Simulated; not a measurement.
# I5FY2, r2SCAN: a self-consistent calculation at fixed positions

Program: an electronic-structure code (development build), plane waves with its own PAW datasets. The cell is a crystal's, with a point defect. It was generated, and needn't be a real material.

## Input

Lengths are in Å, energies in eV and positions fractional. Keys for the starting density, mixing and convergence are left out.

```yaml
crystal:
  lattice:
    - [7.390199, -0.000966, -0.06511]
    - [-3.695936, 6.182492, -0.265209]
    - [-3.75591, 1.741501, 6.713362]
  atoms:
    - { symbol: I, position: [0.064815, 0.57457, 0.253872] }
    - { symbol: I, position: [0.426566, 0.272906, 0.276709] }
    - { symbol: I, position: [0.739216, 0.920192, 0.249139] }
    - { symbol: F, position: [0.985464, 0.418432, 0.77214] }
    - { symbol: I, position: [0.55983, 0.717077, 0.729988] }
    - { symbol: I, position: [0.208032, 0.054885, 0.748802] }
    - { symbol: "Y", position: [0.181403, 0.829754, 0.499603] }
    - { symbol: "Y", position: [0.877125, 0.194456, 0.502844] }
kpoints:
  mp_grid: { grid: [3, 3, 3], shift: [0.0, 0.5, 0.5] }
magnetization:
  spin_polarized: false
scf:
  occupations: { method: methfessel_paxton, width: 0.1683 }
  lower_state_search: "off"
hamiltonian:
  pseudopotentials: { kind: paw }
  xc: r2scan
total_charge: 1
basis:
  ecutwfc: 500
```

## Result

- Free energy: -46183.3445 eV per cell, -5772.9181 eV per atom (its zero depends on the PAW datasets)
- Energy extrapolated to zero smearing: -46183.3423 eV per cell
- Valence electrons: 113
- k-points at the start of the run: 14
- Spin: not polarised

Electrons near each atom are the smooth valence density's integral over a sphere (radii in Å: I 1.40, F 0.96, Y 1.40). The spheres may overlap, only waves up to 11 Å⁻¹ are summed, and the values aren't ionic charges.

| Atom | Electrons |
|---|---|
| I 1 | 15.18 |
| I 2 | 15.03 |
| I 3 | 15.08 |
| F 4 | 6.60 |
| I 5 | 15.04 |
| I 6 | 15.19 |
| Y 7 | 8.77 |
| Y 8 | 8.81 |

Long-wave Fourier components of the smooth valence density, as its integral over the cell times exp(-iG·r), in electrons:

| h k l | d, Å | Re | Im |
|---|---|---|---|
| 0 0 1 | 6.756 | -21.8 | -8.02 |
| 0 1 0 | 6.057 | 9.61 | 4.58 |
| 1 -1 -1 | 5.995 | 8.07 | -10.3 |
| 1 0 0 | 5.937 | 5.97 | -7.61 |
| 1 0 -1 | 5.532 | -15.1 | 4.83 |
| 1 -1 0 | 5.459 | 1.50 | 4.19 |
| 0 1 1 | 5.055 | -12.4 | 7.13 |
| 0 1 -1 | 4.110 | -0.35 | -5.38 |
| 1 -1 -2 | 3.895 | -19.4 | -0.48 |
| 1 0 1 | 3.838 | 5.03 | 0.66 |
| 2 -1 -1 | 3.695 | -13.2 | -13.0 |
| 1 -2 -1 | 3.592 | -30.2 | 5.15 |
| 1 1 0 | 3.588 | -13.3 | 0.08 |
| 1 0 -2 | 3.518 | 5.52 | 1.60 |

This state isn't known to be the ground state.
